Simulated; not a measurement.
# La2Ge4Si2Li, r2SCAN: a self-consistent calculation at fixed positions

Program: an electronic-structure code (development build), plane waves with its own PAW datasets. The cell is strained, with displaced atoms. It was generated, and needn't be a real material.

## Input

Lengths are in Å, energies in eV and positions fractional. Keys for the starting density, mixing and convergence are left out.

```yaml
crystal:
  lattice:
    - [4.226101, 0.016904, -0.008933]
    - [2.070104, -10.760381, -0.022246]
    - [0.009416, -0.007377, -4.454294]
  atoms:
    - { symbol: La, position: [0.165602, 0.66729, 0.995478] }
    - { symbol: La, position: [0.862897, 0.32682, 0.993631] }
    - { symbol: Ge, position: [0.094248, 0.887165, 0.496731] }
    - { symbol: Ge, position: [0.935223, 0.106839, 0.48881] }
    - { symbol: Ge, position: [0.456008, 0.120246, 0.997407] }
    - { symbol: Ge, position: [0.555121, 0.899555, 0.986693] }
    - { symbol: Si, position: [0.290043, 0.427471, 0.4899] }
    - { symbol: Si, position: [0.706923, 0.581232, 0.492047] }
    - { symbol: Li, position: [0.981974, 0.000147, 0.022136] }
kpoints:
  mp_grid: { grid: [4, 2, 4], shift: [0.0, 0.5, 0.0] }
magnetization:
  spin_polarized: false
scf:
  occupations: { method: methfessel_paxton, width: 0.0439 }
  lower_state_search: "off"
hamiltonian:
  pseudopotentials: { kind: paw }
  xc: r2scan
basis:
  ecutwfc: 500
```

## Result

- Free energy: -31227.0493 eV per cell, -3469.6721 eV per atom (its zero depends on the PAW datasets)
- Energy extrapolated to zero smearing: -31227.0491 eV per cell
- Valence electrons: 89
- k-points at the start of the run: 16
- Spin: not polarised

Electrons near each atom are the smooth valence density's integral over a sphere (radii in Å: La 1.40, Ge 1.40, Si 1.40, Li 1.40). The spheres may overlap, only waves up to 11 Å⁻¹ are summed, and the values aren't ionic charges.

| Atom | Electrons |
|---|---|
| La 1 | 8.16 |
| La 2 | 8.18 |
| Ge 3 | 12.89 |
| Ge 4 | 12.92 |
| Ge 5 | 12.99 |
| Ge 6 | 12.97 |
| Si 7 | 3.10 |
| Si 8 | 3.11 |
| Li 9 | 3.57 |

Long-wave Fourier components of the smooth valence density, as its integral over the cell times exp(-iG·r), in electrons:

| h k l | d, Å | Re | Im |
|---|---|---|---|
| 0 1 0 | 10.768 | 28.3 | -0.91 |
| 0 2 0 | 5.384 | 6.29 | -0.86 |
| 0 0 1 | 4.454 | 10.9 | -0.04 |
| 1 0 0 | 4.153 | 6.47 | -1.48 |
| 1 1 0 | 4.141 | 7.80 | 0.31 |
| 0 1 1 | 4.121 | -0.79 | -1.89 |
| 0 1 -1 | 4.111 | 0.63 | -1.46 |
| 1 -1 0 | 3.655 | -9.45 | 0.29 |
| 1 2 0 | 3.629 | -2.50 | 1.56 |
| 0 3 0 | 3.590 | -8.48 | 1.98 |
| 0 2 1 | 3.438 | -6.24 | -1.29 |
| 0 2 -1 | 3.426 | -3.81 | -0.29 |
| 1 0 1 | 3.043 | -28.5 | 0.26 |
| 1 1 1 | 3.040 | -31.0 | 1.22 |

This state isn't known to be the ground state.
